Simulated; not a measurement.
# Ti3Ni5, PBE +U: a self-consistent calculation at fixed positions

Program: an electronic-structure code (development build), plane waves with its own PAW datasets. The cell is a known structure type with other elements put in, at an estimated volume. It was generated, and needn't be a real material.

## Input

Lengths are in Å, energies in eV and positions fractional. Keys for the starting density, mixing and convergence are left out.

```yaml
crystal:
  lattice:
    - [3.63960455, 3.24809359, 0.0]
    - [3.63960455, -3.24809359, 0.0]
    - [0.0, 0.0, -3.64443859]
  atoms:
    - { symbol: Ti, position: [0.264, 0.264, 0.5] }
    - { symbol: Ti, position: [0.736, 0.736, 0.5] }
    - { symbol: Ti, position: [0.0, 0.0, 0.0] }
    - { symbol: Ni, position: [0.242, 0.758, 0.5] }
    - { symbol: Ni, position: [0.758, 0.242, 0.5] }
    - { symbol: Ni, position: [0.5, 0.5, 0.0] }
    - { symbol: Ni, position: [0.5, 0.0, 0.0] }
    - { symbol: Ni, position: [0.0, 0.5, 0.0] }
kpoints:
  mp_grid: { grid: [4, 4, 5], shift: [0.5, 0.5, 0.0] }
magnetization:
  spin_polarized: false
scf:
  occupations: { method: cold, width: 0.2528 }
hamiltonian:
  pseudopotentials: { kind: paw }
  xc: pbe
  hubbard:
    projectors: all-electron-ortho-atomic
    sites:
      - { species: Ni, l: d, u_eff: 4.58 }
      - { species: Ti, l: d, u_eff: 6.41 }
basis:
  ecutwfc: 420
```

## Result

- Free energy: -36668.3050 eV per cell, -4583.5381 eV per atom (its zero depends on the PAW datasets)
- Energy extrapolated to zero smearing: -36668.3069 eV per cell
- Valence electrons: 126
- k-points at the start of the run: 40 (the crystal's symmetry wasn't imposed)
- Spin: not polarised

Electrons near each atom are the smooth valence density's integral over a sphere (radii in Å: Ti 1.40, Ni 1.38). The spheres may overlap, only waves up to 11 Å⁻¹ are summed, and the values aren't ionic charges.

| Atom | Electrons |
|---|---|
| Ti 1 | 11.47 |
| Ti 2 | 11.47 |
| Ti 3 | 11.56 |
| Ni 4 | 18.52 |
| Ni 5 | 18.52 |
| Ni 6 | 18.34 |
| Ni 7 | 18.48 |
| Ni 8 | 18.48 |

Eigenvalues of the Hubbard occupation matrices (for one spin):

- Ti 1 3d: 0.14 0.17 0.21 0.24 0.65
- Ti 2 3d: 0.14 0.17 0.21 0.24 0.65
- Ti 3 3d: 0.11 0.13 0.23 0.32 0.67
- Ni 4 3d: 0.87 0.90 0.90 0.91 0.93
- Ni 5 3d: 0.87 0.90 0.90 0.91 0.93
- Ni 6 3d: 0.87 0.88 0.90 0.93 0.95
- Ni 7 3d: 0.88 0.89 0.91 0.92 0.93
- Ni 8 3d: 0.88 0.89 0.91 0.92 0.93

Long-wave Fourier components of the smooth valence density, as its integral over the cell times exp(-iG·r), in electrons:

| h k l | d, Å | Re | Im |
|---|---|---|---|
| 0 1 0 | 4.847 | -6.51 | 0.00 |
| 1 0 0 | 4.847 | -6.51 | 0.00 |
| 0 0 1 | 3.644 | 6.51 | 0.01 |
| 1 1 0 | 3.640 | 6.83 | 0.00 |
| 1 -1 0 | 3.248 | -19.4 | 0.00 |
| 0 1 1 | 2.913 | -6.58 | -0.05 |
| 0 1 -1 | 2.913 | -6.58 | 0.05 |
| 1 0 1 | 2.913 | -6.58 | -0.05 |
| 1 0 -1 | 2.913 | -6.58 | 0.05 |
| 1 1 1 | 2.575 | -19.1 | 0.02 |
| 1 1 -1 | 2.575 | -19.1 | -0.02 |
| 1 -1 1 | 2.425 | 6.15 | -0.02 |
| 1 -1 -1 | 2.425 | 6.15 | 0.02 |
| 0 2 0 | 2.423 | 6.64 | 0.00 |

This state isn't known to be the ground state.
